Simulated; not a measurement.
# Sb2I6, a composed functional: a self-consistent calculation at fixed positions

Program: an electronic-structure code (development build), plane waves with its own PAW datasets. The cell is strained, with displaced atoms. It was generated, and needn't be a real material.

## Input

Lengths are in Å, energies in eV and positions fractional. Keys for the starting density, mixing and convergence are left out.

```yaml
crystal:
  lattice:
    - [3.820931, 6.303315, -0.070483]
    - [-3.679448, 6.22163, -0.124298]
    - [0.002961, -4.279721, 6.968512]
  atoms:
    - { symbol: Sb, position: [0.166024, 0.22293, 0.573169] }
    - { symbol: Sb, position: [0.825899, 0.836315, 0.466915] }
    - { symbol: I, position: [0.446253, 0.053448, 0.238979] }
    - { symbol: I, position: [0.736257, 0.447764, 0.234904] }
    - { symbol: I, position: [0.046988, 0.751553, 0.239083] }
    - { symbol: I, position: [0.501832, 0.917301, 0.77187] }
    - { symbol: I, position: [0.241241, 0.582009, 0.750022] }
    - { symbol: I, position: [0.913766, 0.281556, 0.793766] }
kpoints:
  mp_grid: { grid: [3, 3, 3], shift: [0.0, 0.0, 0.5] }
magnetization:
  spin_polarized: false
scf:
  occupations: { method: gaussian, width: 0.1506 }
  lower_state_search: "off"
hamiltonian:
  pseudopotentials: { kind: paw }
  xc: { exchange: slater, correlation: lda }
basis:
  ecutwfc: 420
```

## Result

- Free energy: -56808.0322 eV per cell, -7101.0040 eV per atom (its zero depends on the PAW datasets)
- Energy extrapolated to zero smearing: -56808.0322 eV per cell
- Valence electrons: 132
- k-points at the start of the run: 14
- Spin: not polarised

Electrons near each atom are the smooth valence density's integral over a sphere (radii in Å: Sb 1.40, I 1.40). The spheres may overlap, only waves up to 11 Å⁻¹ are summed, and the values aren't ionic charges.

| Atom | Electrons |
|---|---|
| Sb 1 | 13.03 |
| Sb 2 | 13.01 |
| I 3 | 15.07 |
| I 4 | 15.09 |
| I 5 | 15.10 |
| I 6 | 15.05 |
| I 7 | 15.17 |
| I 8 | 15.05 |

Long-wave Fourier components of the smooth valence density, as its integral over the cell times exp(-iG·r), in electrons:

| h k l | d, Å | Re | Im |
|---|---|---|---|
| 0 0 1 | 6.901 | -15.0 | 2.47 |
| 1 0 0 | 6.194 | 9.84 | -1.05 |
| 1 1 -1 | 6.043 | 0.92 | -8.23 |
| 0 1 0 | 6.040 | 5.91 | 3.56 |
| 1 0 -1 | 5.511 | -29.0 | 0.58 |
| 0 1 -1 | 5.495 | -19.3 | 1.22 |
| 1 1 0 | 5.284 | -21.1 | -4.52 |
| 1 1 -2 | 4.051 | -3.06 | 4.57 |
| 1 0 1 | 4.042 | 8.26 | 2.35 |
| 0 1 1 | 3.962 | 3.93 | -4.63 |
| 1 -1 0 | 3.749 | -20.3 | -1.30 |
| 2 1 -1 | 3.682 | 0.82 | -1.84 |
| 1 2 -1 | 3.612 | -20.5 | -7.95 |
| 0 1 -2 | 3.518 | 14.2 | -6.46 |

This state isn't known to be the ground state.
